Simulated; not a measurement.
# Si2Zn2Na3, PBE: a self-consistent calculation at fixed positions

Program: an electronic-structure code (development build), plane waves with its own PAW datasets. The cell is a crystal's, with a point defect. It was generated, and needn't be a real material.

## Input

Lengths are in Å, energies in eV and positions fractional. Keys for the starting density, mixing and convergence are left out.

```yaml
crystal:
  lattice:
    - [4.585202, 3.761035, 0.009707]
    - [4.609, -3.790517, -0.023237]
    - [0.008096, -0.024421, -5.570589]
  atoms:
    - { symbol: Si, position: [0.768935, 0.229187, 0.765194] }
    - { symbol: Si, position: [0.225287, 0.771075, 0.243674] }
    - { symbol: Zn, position: [0.52329, 0.504165, 6.7e-05] }
    - { symbol: Zn, position: [0.507097, 0.524487, 0.511243] }
    - { symbol: Na, position: [0.663167, 0.971407, 0.250123] }
    - { symbol: Na, position: [0.026062, 0.315295, 0.252472] }
    - { symbol: Na, position: [0.967378, 0.695848, 0.754315] }
kpoints:
  mp_grid: { grid: [3, 3, 3], shift: [0.5, 0.5, 0.0] }
magnetization:
  spin_polarized: false
scf:
  occupations: { method: fermi_dirac }
  lower_state_search: "off"
hamiltonian:
  pseudopotentials: { kind: paw }
  xc: pbe
basis:
  ecutwfc: 420
```

## Result

- Free energy: -12367.7872 eV per cell, -1766.8267 eV per atom (its zero depends on the PAW datasets)
- Energy extrapolated to zero smearing: -12367.7103 eV per cell
- Valence electrons: 59
- k-points at the start of the run: 14
- Spin: not polarised

Electrons near each atom are the smooth valence density's integral over a sphere (radii in Å: Si 1.40, Zn 1.40, Na 1.40). The spheres may overlap, only waves up to 11 Å⁻¹ are summed, and the values aren't ionic charges.

| Atom | Electrons |
|---|---|
| Si 1 | 3.05 |
| Si 2 | 3.04 |
| Zn 3 | 11.22 |
| Zn 4 | 11.16 |
| Na 5 | 8.22 |
| Na 6 | 8.23 |
| Na 7 | 8.21 |

Long-wave Fourier components of the smooth valence density, as its integral over the cell times exp(-iG·r), in electrons:

| h k l | d, Å | Re | Im |
|---|---|---|---|
| 0 1 0 | 5.854 | -18.5 | 3.57 |
| 1 0 0 | 5.817 | -8.90 | 9.18 |
| 0 0 1 | 5.570 | 0.51 | -7.19 |
| 1 1 0 | 4.597 | 11.5 | 2.13 |
| 0 1 1 | 4.053 | -8.52 | -8.45 |
| 1 0 -1 | 4.033 | 0.61 | -1.83 |
| 0 1 -1 | 4.018 | 8.27 | 6.32 |
| 1 0 1 | 4.013 | -0.23 | 4.14 |
| 1 -1 0 | 3.776 | 9.72 | 6.36 |
| 1 1 1 | 3.551 | -6.26 | 5.94 |
| 1 1 -1 | 3.541 | 6.74 | -4.96 |
| 1 -1 -1 | 3.138 | -19.2 | -6.01 |
| 1 -1 1 | 3.113 | 18.8 | 1.50 |
| 0 2 0 | 2.927 | 11.0 | 0.05 |

This state isn't known to be the ground state.
